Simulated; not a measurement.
# PbNiF6Zr2N2Br2, PBE: a self-consistent calculation at fixed positions

Program: an electronic-structure code (development build), plane waves with its own PAW datasets. The cell is a stack of two films. It was generated, and needn't be a real material.

## Input

Lengths are in Å, energies in eV and positions fractional. Keys for the starting density, mixing and convergence are left out.

```yaml
crystal:
  lattice:
    - [4.644868, 0.010043, 0.035879]
    - [-1.182909, -4.010343, -0.098964]
    - [0.092398, 0.273541, 12.556383]
  atoms:
    - { symbol: Pb, position: [0.583359, 0.358399, 0.411945] }
    - { symbol: Ni, position: [0.211231, 0.687588, 0.196684] }
    - { symbol: F, position: [0.910928, 0.385992, 0.307123] }
    - { symbol: F, position: [0.9833, 0.863281, 0.152768] }
    - { symbol: F, position: [0.077971, 0.4635, 0.027746] }
    - { symbol: F, position: [0.52633, 0.98705, 0.087328] }
    - { symbol: F, position: [0.430517, 0.461446, 0.239398] }
    - { symbol: F, position: [0.335088, 0.919534, 0.37095] }
    - { symbol: Zr, position: [0.806198, 0.095859, 0.754552] }
    - { symbol: Zr, position: [0.27168, 0.596661, 0.667066] }
    - { symbol: "N", position: [0.790556, 0.58927, 0.695789] }
    - { symbol: "N", position: [0.303467, 0.076032, 0.729249] }
    - { symbol: Br, position: [0.807327, 0.569768, 0.894586] }
    - { symbol: Br, position: [0.30355, 0.066781, 0.535383] }
kpoints:
  mp_grid: { grid: [4, 5, 2], shift: [0.0, 0.5, 0.0] }
magnetization:
  spin_polarized: false
scf:
  occupations: { method: fermi_dirac }
  lower_state_search: "off"
hamiltonian:
  pseudopotentials: { kind: paw }
  xc: pbe
basis:
  ecutwfc: 420
```

## Result

- Free energy: -37288.7843 eV per cell, -2663.4846 eV per atom (its zero depends on the PAW datasets)
- Energy extrapolated to zero smearing: -37288.6025 eV per cell
- Valence electrons: 122
- k-points at the start of the run: 22
- Spin: not polarised

Electrons near each atom are the smooth valence density's integral over a sphere (radii in Å: Pb 1.40, Ni 1.38, F 0.96, Zr 1.40, N 1.02, Br 1.40). The spheres may overlap, only waves up to 11 Å⁻¹ are summed, and the values aren't ionic charges.

| Atom | Electrons |
|---|---|
| Pb 1 | 12.64 |
| Ni 2 | 19.06 |
| F 3 | 6.74 |
| F 4 | 6.79 |
| F 5 | 6.52 |
| F 6 | 6.51 |
| F 7 | 6.77 |
| F 8 | 6.81 |
| Zr 9 | 10.19 |
| Zr 10 | 10.32 |
| N 11 | 4.80 |
| N 12 | 4.82 |
| Br 13 | 6.01 |
| Br 14 | 6.70 |

Long-wave Fourier components of the smooth valence density, as its integral over the cell times exp(-iG·r), in electrons:

| h k l | d, Å | Re | Im |
|---|---|---|---|
| 0 0 1 | 12.546 | -4.27 | -16.3 |
| 0 0 2 | 6.273 | -28.9 | -13.4 |
| 1 0 0 | 4.452 | -1.62 | -16.3 |
| 1 0 1 | 4.198 | -1.10 | 5.43 |
| 1 0 -1 | 4.193 | 31.1 | -0.98 |
| 0 0 3 | 4.182 | 3.31 | -15.0 |
| 0 1 0 | 4.005 | -12.5 | 8.06 |
| 0 1 -1 | 3.865 | -9.61 | 2.62 |
| 0 1 1 | 3.767 | 9.35 | 20.3 |
| 1 0 2 | 3.634 | -26.0 | -1.51 |
| 1 0 -2 | 3.627 | 12.6 | 13.5 |
| 1 -1 0 | 3.517 | -26.0 | -8.10 |
| 0 1 -2 | 3.445 | -14.7 | -7.03 |
| 1 -1 1 | 3.422 | -11.6 | 25.4 |

This state isn't known to be the ground state.
